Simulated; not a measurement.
# Ba2Ag2Bi2, PBE: a self-consistent calculation at fixed positions

Program: an electronic-structure code (development build), plane waves with its own PAW datasets. The cell is strained, with displaced atoms. It was generated, and needn't be a real material.

## Input

Lengths are in Å, energies in eV and positions fractional. Keys for the starting density, mixing and convergence are left out.

```yaml
crystal:
  lattice:
    - [4.872645, -0.185086, -0.03201]
    - [-2.596612, 4.141402, 0.014942]
    - [-0.0591, -0.002265, 8.806731]
  atoms:
    - { symbol: Ba, position: [0.987262, 0.013421, 0.002219] }
    - { symbol: Ba, position: [0.051426, 0.032549, 0.492106] }
    - { symbol: Ag, position: [0.349348, 0.673835, 0.261153] }
    - { symbol: Ag, position: [0.698607, 0.331024, 0.729759] }
    - { symbol: Bi, position: [0.31772, 0.683663, 0.738571] }
    - { symbol: Bi, position: [0.642691, 0.332262, 0.248623] }
kpoints:
  mp_grid: { grid: [5, 5, 2], shift: [0.0, 0.5, 0.0] }
magnetization:
  spin_polarized: false
scf:
  occupations: { method: cold, width: 0.1635 }
  lower_state_search: "off"
hamiltonian:
  pseudopotentials: { kind: paw }
  xc: pbe
basis:
  ecutwfc: 420
```

## Result

- Free energy: -51875.9002 eV per cell, -8645.9834 eV per atom (its zero depends on the PAW datasets)
- Energy extrapolated to zero smearing: -51875.9007 eV per cell
- Valence electrons: 88
- k-points at the start of the run: 26
- Spin: not polarised

Electrons near each atom are the smooth valence density's integral over a sphere (radii in Å: Ba 1.40, Ag 1.40, Bi 1.40). The spheres may overlap, only waves up to 11 Å⁻¹ are summed, and the values aren't ionic charges.

| Atom | Electrons |
|---|---|
| Ba 1 | 7.39 |
| Ba 2 | 7.44 |
| Ag 3 | 18.18 |
| Ag 4 | 18.27 |
| Bi 5 | 13.14 |
| Bi 6 | 13.10 |

Long-wave Fourier components of the smooth valence density, as the integral over the cell of the density times exp(-iG·r), in electrons:

| h k l | d, Å | Re | Im |
|---|---|---|---|
| 0 0 1 | 8.806 | -4.43 | -0.67 |
| 0 0 2 | 4.403 | -40.6 | -3.08 |
| 1 -1 0 | 4.316 | -17.4 | 0.62 |
| 0 1 0 | 4.040 | -13.1 | -0.84 |
| 1 0 0 | 4.030 | -14.0 | -0.55 |
| 1 -1 -1 | 3.893 | -4.88 | 7.74 |
| 1 -1 1 | 3.858 | 9.13 | -5.21 |
| 1 0 -1 | 3.681 | 10.4 | -3.95 |
| 0 1 -1 | 3.674 | -6.20 | 0.30 |
| 0 1 1 | 3.670 | 9.49 | 0.78 |
| 1 0 1 | 3.648 | -7.25 | 7.21 |
| 1 -1 -2 | 3.099 | 32.9 | -2.93 |
| 1 -1 2 | 3.065 | 26.2 | 2.00 |
| 1 0 -2 | 2.990 | 22.3 | -2.01 |

This state isn't known to be the ground state.
